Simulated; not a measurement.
# PbO6Li8, r2SCAN: a self-consistent calculation at fixed positions

Program: an electronic-structure code (development build), plane waves with its own PAW datasets. The cell is strained, with displaced atoms. It was generated, and needn't be a real material.

## Input

Lengths are in Å, energies in eV and positions fractional. Keys for the starting density, mixing and convergence are left out.

```yaml
crystal:
  lattice:
    - [5.533636, -0.084722, 0.059503]
    - [-2.840189, 4.852383, -0.064324]
    - [0.104842, -3.244201, 5.302694]
  atoms:
    - { symbol: Pb, position: [0.000536, 0.001181, 0.982396] }
    - { symbol: O, position: [0.39288, 0.148, 0.243498] }
    - { symbol: O, position: [0.120691, 0.504119, 0.272328] }
    - { symbol: O, position: [0.748796, 0.836728, 0.245033] }
    - { symbol: O, position: [0.588658, 0.830509, 0.756406] }
    - { symbol: O, position: [0.914316, 0.509319, 0.737773] }
    - { symbol: O, position: [0.245884, 0.163344, 0.761235] }
    - { symbol: Li, position: [0.343276, 0.718225, 0.068666] }
    - { symbol: Li, position: [0.649672, 0.317631, 0.975832] }
    - { symbol: Li, position: [0.488256, 0.615243, 0.380354] }
    - { symbol: Li, position: [0.768418, 0.247295, 0.36994] }
    - { symbol: Li, position: [0.095276, 0.858766, 0.352363] }
    - { symbol: Li, position: [0.495661, 0.389321, 0.622329] }
    - { symbol: Li, position: [0.247202, 0.752924, 0.665533] }
    - { symbol: Li, position: [0.887555, 0.120491, 0.644875] }
kpoints:
  mp_grid: { grid: [4, 5, 4], shift: [0.0, 0.5, 0.5] }
magnetization:
  spin_polarized: false
scf:
  occupations: { method: gaussian, width: 0.2935 }
  lower_state_search: "off"
hamiltonian:
  pseudopotentials: { kind: paw }
  xc: r2scan
basis:
  ecutwfc: 500
```

## Result

- Free energy: -16984.8584 eV per cell, -1132.3239 eV per atom (its zero depends on the PAW datasets)
- Energy extrapolated to zero smearing: -16984.8584 eV per cell
- Valence electrons: 74
- k-points at the start of the run: 40
- Spin: not polarised

Electrons near each atom are the smooth valence density's integral over a sphere (radii in Å: Pb 1.40, O 0.95, Li 1.40). The spheres may overlap, only waves up to 11 Å⁻¹ are summed, and the values aren't ionic charges.

| Atom | Electrons |
|---|---|
| Pb 1 | 12.16 |
| O 2 | 5.70 |
| O 3 | 5.71 |
| O 4 | 5.69 |
| O 5 | 5.73 |
| O 6 | 5.71 |
| O 7 | 5.73 |
| Li 8 | 3.15 |
| Li 9 | 2.86 |
| Li 10 | 4.15 |
| Li 11 | 3.79 |
| Li 12 | 3.69 |
| Li 13 | 3.83 |
| Li 14 | 4.30 |
| Li 15 | 3.71 |

Long-wave Fourier components of the smooth valence density, as the integral over the cell of the density times exp(-iG·r), in electrons:

| h k l | d, Å | Re | Im |
|---|---|---|---|
| 0 0 1 | 5.278 | 5.88 | 0.84 |
| 0 1 -1 | 4.618 | 8.80 | -0.64 |
| 1 -1 0 | 4.612 | 8.01 | 0.88 |
| 1 0 0 | 4.548 | 6.73 | -1.64 |
| 1 -1 1 | 4.189 | 9.59 | -0.06 |
| 0 1 0 | 4.085 | 8.51 | 1.20 |
| 1 0 -1 | 4.042 | 8.21 | -1.82 |
| 0 1 -2 | 3.077 | 4.25 | -3.25 |
| 1 0 1 | 3.053 | 3.67 | 1.13 |
| 1 -1 -1 | 3.031 | 5.56 | -1.89 |
| 1 -2 1 | 2.811 | -9.18 | 2.24 |
| 2 -1 0 | 2.765 | -6.53 | 0.23 |
| 1 1 -1 | 2.737 | -7.46 | -1.16 |
| 1 -1 2 | 2.684 | 5.51 | 0.72 |

This state isn't known to be the ground state.
